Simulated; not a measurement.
# F4S8, r2SCAN: a self-consistent calculation at fixed positions

Program: an electronic-structure code (development build), plane waves with its own PAW datasets. The cell is a known structure type with other elements put in, then strained and with its atoms displaced. It was generated, and needn't be a real material.

## Input

Lengths are in Å, energies in eV and positions fractional. Keys for the starting density, mixing and convergence are left out.

```yaml
crystal:
  lattice:
    - [5.349839, 0.003311, 0.01924]
    - [0.001842, 2.997731, -0.005834]
    - [0.043092, -0.023481, 12.158251]
  atoms:
    - { symbol: F, position: [0.539919, 0.937763, 0.99435] }
    - { symbol: F, position: [0.426232, 0.469681, 0.488654] }
    - { symbol: F, position: [0.887061, 0.437864, 0.009225] }
    - { symbol: F, position: [0.092824, 0.981613, 0.518222] }
    - { symbol: S, position: [0.28174, 0.464651, 0.12012] }
    - { symbol: S, position: [0.701803, 0.96135, 0.580194] }
    - { symbol: S, position: [0.375511, 0.05392, 0.33214] }
    - { symbol: S, position: [0.619751, 0.478276, 0.847825] }
    - { symbol: S, position: [0.827889, 0.450126, 0.412155] }
    - { symbol: S, position: [0.157285, 0.973861, 0.885489] }
    - { symbol: S, position: [0.832273, 0.998053, 0.144555] }
    - { symbol: S, position: [0.222114, 0.62781, 0.64109] }
kpoints:
  mp_grid: { grid: [4, 6, 2], shift: [0.5, 0.5, 0.5] }
magnetization:
  spin_polarized: false
scf:
  occupations: { method: cold, width: 0.1446 }
  lower_state_search: "off"
hamiltonian:
  pseudopotentials: { kind: paw }
  xc: r2scan
basis:
  ecutwfc: 500
```

## Result

- Free energy: -10461.9455 eV per cell, -871.8288 eV per atom (its zero depends on the PAW datasets)
- Energy extrapolated to zero smearing: -10461.9412 eV per cell
- Valence electrons: 76
- k-points at the start of the run: 24
- Spin: not polarised

Electrons near each atom are the smooth valence density's integral over a sphere (radii in Å: F 0.96, S 1.32). The spheres may overlap, only waves up to 11 Å⁻¹ are summed, and the values aren't ionic charges.

| Atom | Electrons |
|---|---|
| F 1 | 6.59 |
| F 2 | 6.64 |
| F 3 | 6.60 |
| F 4 | 6.66 |
| S 5 | 4.74 |
| S 6 | 4.85 |
| S 7 | 4.75 |
| S 8 | 4.72 |
| S 9 | 4.85 |
| S 10 | 4.74 |
| S 11 | 4.75 |
| S 12 | 4.86 |

Long-wave Fourier components of the smooth valence density, as its integral over the cell times exp(-iG·r), in electrons:

| h k l | d, Å | Re | Im |
|---|---|---|---|
| 0 0 1 | 12.158 | -0.94 | -0.62 |
| 0 0 2 | 6.079 | 25.4 | -1.28 |
| 1 0 0 | 5.350 | -2.88 | -1.14 |
| 1 0 1 | 4.910 | 1.15 | 7.59 |
| 1 0 -1 | 4.884 | -0.86 | 7.58 |
| 0 0 3 | 4.053 | -3.77 | 1.79 |
| 1 0 2 | 4.030 | -0.77 | -2.12 |
| 1 0 -2 | 4.002 | 1.30 | 7.33 |
| 1 0 3 | 3.242 | 0.46 | 4.95 |
| 1 0 -3 | 3.219 | -4.23 | 5.15 |
| 0 0 4 | 3.039 | 5.85 | -2.76 |
| 0 1 0 | 2.998 | 0.76 | -0.12 |
| 0 1 -1 | 2.913 | 3.30 | -0.31 |
| 0 1 1 | 2.908 | -3.28 | -0.39 |

This state isn't known to be the ground state.
